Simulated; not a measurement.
# ErZn5, PBE: a self-consistent calculation at fixed positions

Program: an electronic-structure code (development build), plane waves with its own PAW datasets. The cell matches entry 1524436 of the Crystallography Open Database, at 1.043 times its volume per atom.

## Input

Lengths are in Å, energies in eV and positions fractional. Keys for the starting density, mixing and convergence are left out.

```yaml
crystal:
  lattice:
    - [2.731728, 4.731487, 0.0]
    - [-2.731728, 4.731487, 0.0]
    - [0.0, 0.0, 4.243609]
  atoms:
    - { symbol: Er, position: [0.0, 0.0, 0.0] }
    - { symbol: Zn, position: [0.3333, 0.3334, 0.0] }
    - { symbol: Zn, position: [0.6666, 0.6667, 0.0] }
    - { symbol: Zn, position: [0.5, 0.5, 0.5] }
    - { symbol: Zn, position: [0.5, 0.0, 0.5] }
    - { symbol: Zn, position: [0.0, 0.5, 0.5] }
kpoints:
  mp_grid: { grid: [4, 4, 4], shift: [0.0, 0.0, 0.0] }
magnetization:
  spin_polarized: false
scf:
  occupations: { method: fermi_dirac, width: 0.0487 }
  lower_state_search: "off"
hamiltonian:
  pseudopotentials: { kind: paw }
  xc: pbe
basis:
  ecutwfc: 420
```

## Result

- Free energy: -28682.4990 eV per cell, -4780.4165 eV per atom (its zero depends on the PAW datasets)
- Energy extrapolated to zero smearing: -28682.3836 eV per cell
- Valence electrons: 82
- k-points at the start of the run: 21
- Spin: not polarised

Electrons near each atom are the smooth valence density's integral over a sphere (radii in Å: Er 1.40, Zn 1.40). The spheres may overlap, only waves up to 11 Å⁻¹ are summed, and the values aren't ionic charges.

| Atom | Electrons |
|---|---|
| Er 1 | 19.93 |
| Zn 2 | 11.39 |
| Zn 3 | 11.39 |
| Zn 4 | 11.32 |
| Zn 5 | 11.33 |
| Zn 6 | 11.33 |

Long-wave Fourier components of the smooth valence density, as its integral over the cell times exp(-iG·r), in electrons:

| h k l | d, Å | Re | Im |
|---|---|---|---|
| 0 1 0 | 4.731 | -2.32 | 0.00 |
| 1 0 0 | 4.731 | -2.32 | 0.00 |
| 1 1 0 | 4.731 | -2.31 | 0.00 |
| 0 0 1 | 4.244 | 7.49 | 0.00 |
| 0 1 1 | 3.159 | 15.0 | 0.00 |
| 0 1 -1 | 3.159 | 15.0 | 0.00 |
| 1 0 1 | 3.159 | 15.0 | 0.00 |
| 1 0 -1 | 3.159 | 15.0 | 0.00 |
| 1 1 1 | 3.159 | 15.0 | 0.00 |
| 1 1 -1 | 3.159 | 15.0 | 0.00 |
| 1 -1 0 | 2.732 | 21.6 | 0.01 |
| 1 2 0 | 2.732 | 21.6 | -0.01 |
| 2 1 0 | 2.732 | 21.6 | 0.01 |
| 0 2 0 | 2.366 | 26.7 | 0.00 |

This state isn't known to be the ground state.
